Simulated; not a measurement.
# Cl6Pb4Cs2, a composed functional: a self-consistent calculation at fixed positions

Program: an electronic-structure code (development build), plane waves with its own PAW datasets. The cell is a known structure type with other elements put in, then strained and with its atoms displaced. It was generated, and needn't be a real material.

## Input

Lengths are in Å, energies in eV and positions fractional. Keys for the starting density, mixing and convergence are left out.

```yaml
crystal:
  lattice:
    - [5.161516, 6.376008, 0.01003]
    - [5.118764, -6.341857, -0.007508]
    - [-0.001491, -0.008282, -6.116024]
  atoms:
    - { symbol: Cl, position: [0.625479, 0.821172, 0.753257] }
    - { symbol: Cl, position: [0.383402, 0.191685, 0.232515] }
    - { symbol: Cl, position: [0.825811, 0.62345, 0.26151] }
    - { symbol: Cl, position: [0.172614, 0.373967, 0.725034] }
    - { symbol: Pb, position: [0.832455, 0.847738, 0.995778] }
    - { symbol: Pb, position: [0.161141, 0.169184, 0.512892] }
    - { symbol: Pb, position: [0.158344, 0.138776, 0.970215] }
    - { symbol: Pb, position: [0.846911, 0.82099, 0.502069] }
    - { symbol: Cs, position: [0.69211, 0.314455, 0.725048] }
    - { symbol: Cs, position: [0.295103, 0.699249, 0.242551] }
    - { symbol: Cl, position: [0.123839, 0.890503, 0.738291] }
    - { symbol: Cl, position: [0.857345, 0.113501, 0.217052] }
kpoints:
  mp_grid: { grid: [3, 3, 3], shift: [0.5, 0.5, 0.5] }
magnetization:
  spin_polarized: false
scf:
  occupations: { method: fermi_dirac }
  lower_state_search: "off"
hamiltonian:
  pseudopotentials: { kind: paw }
  xc: { exchange: rpbe, correlation: lyp }
basis:
  ecutwfc: 420
```

## Result

- Free energy: -65477.0697 eV per cell, -5456.4225 eV per atom (its zero depends on the PAW datasets)
- Energy extrapolated to zero smearing: -65476.9505 eV per cell
- Valence electrons: 116
- k-points at the start of the run: 14
- Spin: not polarised

Electrons near each atom are the smooth valence density's integral over a sphere (radii in Å: Cl 1.28, Pb 1.40, Cs 1.40). The spheres may overlap, only waves up to 11 Å⁻¹ are summed, and the values aren't ionic charges.

| Atom | Electrons |
|---|---|
| Cl 1 | 6.52 |
| Cl 2 | 6.38 |
| Cl 3 | 6.57 |
| Cl 4 | 6.64 |
| Pb 5 | 12.42 |
| Pb 6 | 12.53 |
| Pb 7 | 12.35 |
| Pb 8 | 12.48 |
| Cs 9 | 6.67 |
| Cs 10 | 6.67 |
| Cl 11 | 6.44 |
| Cl 12 | 6.32 |

Long-wave Fourier components of the smooth valence density, as its integral over the cell times exp(-iG·r), in electrons:

| h k l | d, Å | Re | Im |
|---|---|---|---|
| 1 0 0 | 8.021 | 27.5 | 0.68 |
| 0 1 0 | 7.969 | 27.5 | 0.76 |
| 1 -1 0 | 6.359 | 44.8 | -2.49 |
| 0 0 1 | 6.116 | -0.70 | 3.53 |
| 1 1 0 | 5.140 | -16.5 | 0.45 |
| 1 0 -1 | 4.868 | -2.88 | -1.19 |
| 1 0 1 | 4.859 | 0.49 | 3.00 |
| 0 1 1 | 4.855 | 7.86 | 2.38 |
| 0 1 -1 | 4.849 | 2.10 | -1.80 |
| 1 -1 -1 | 4.414 | 2.45 | -2.09 |
| 1 -1 1 | 4.402 | -2.34 | 6.45 |
| 2 0 0 | 4.011 | -29.5 | -0.82 |
| 0 2 0 | 3.984 | -27.6 | -0.11 |
| 1 1 -1 | 3.936 | -1.37 | 1.37 |

This state isn't known to be the ground state.
